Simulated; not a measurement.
# CrYb3O, PBE +U: a self-consistent calculation at fixed positions

Program: an electronic-structure code (development build), plane waves with its own PAW datasets. The cell is a known structure type with other elements put in, at an estimated volume. It was generated, and needn't be a real material.

## Input

Lengths are in Å, energies in eV and positions fractional. Keys for the starting density, mixing and convergence are left out.

```yaml
crystal:
  lattice:
    - [4.45864624, 0.0, 0.0]
    - [0.0, 4.45864624, 0.0]
    - [0.0, 0.0, 4.45864624]
  atoms:
    - { symbol: Cr, position: [0.5, 0.5, 0.5], spin: 3.0 }
    - { symbol: Yb, position: [0.5, 0.0, 0.0], spin: -1.0 }
    - { symbol: Yb, position: [0.0, 0.5, 0.0], spin: 1.0 }
    - { symbol: Yb, position: [0.0, 0.0, 0.5], spin: -1.0 }
    - { symbol: O, position: [0.0, 0.0, 0.0] }
kpoints:
  mp_grid: { grid: [4, 4, 4], shift: [0.0, 0.0, 0.0] }
magnetization:
  spin_polarized: true
scf:
  occupations: { method: fermi_dirac }
hamiltonian:
  pseudopotentials: { kind: paw }
  xc: pbe
  hubbard:
    projectors: all-electron-ortho-atomic
    sites:
      - { species: Cr, l: d, u_eff: 3.37 }
      - { species: Yb, l: f, u_eff: 7.09 }
      - { species: O, l: p, u_eff: 3.57 }
    double_counting: amf
basis:
  ecutwfc: 420
```

## Result

- Free energy: -45336.3916 eV per cell, -9067.2783 eV per atom (its zero depends on the PAW datasets)
- Energy extrapolated to zero smearing: -45336.3358 eV per cell
- Valence electrons: 92
- k-points at the start of the run: 36 (the crystal's symmetry wasn't imposed)
- Spin: collinear
- Total spin moment of the cell: about -0.3 μB

Electrons near each atom are the smooth valence density's integral over a sphere (radii in Å: Cr 1.40, Yb 1.40, O 0.95). The spheres may overlap, only waves up to 11 Å⁻¹ are summed, and the values aren't ionic charges. The spin moments are the program's own, from other spheres that don't overlap.

| Atom | Electrons | Spin moment, μB |
|---|---|---|
| Cr 1 | 13.12 | 0.70 |
| Yb 2 | 22.23 | -1.01 |
| Yb 3 | 22.23 | 1.01 |
| Yb 4 | 22.23 | -1.02 |
| O 5 | 5.85 | 0.00 |

Long-wave Fourier components of the smooth valence density, as its integral over the cell times exp(-iG·r), in electrons:

| h k l | d, Å | Re | Im |
|---|---|---|---|
| 0 0 1 | 4.459 | 13.2 | 0.00 |
| 0 1 0 | 4.459 | 13.3 | 0.00 |
| 1 0 0 | 4.459 | 13.3 | 0.00 |
| 0 1 1 | 3.153 | -2.56 | 0.00 |
| 0 1 -1 | 3.153 | -2.54 | 0.00 |
| 1 0 1 | 3.153 | -2.54 | 0.00 |
| 1 0 -1 | 3.153 | -2.55 | 0.00 |
| 1 1 0 | 3.153 | -2.55 | 0.00 |
| 1 -1 0 | 3.153 | -2.56 | 0.00 |
| 1 1 1 | 2.574 | -48.2 | 0.00 |
| 1 1 -1 | 2.574 | -48.2 | 0.00 |
| 1 -1 1 | 2.574 | -48.2 | 0.00 |
| 1 -1 -1 | 2.574 | -48.3 | 0.00 |
| 0 0 2 | 2.229 | 49.9 | 0.00 |

This state isn't known to be the ground state.
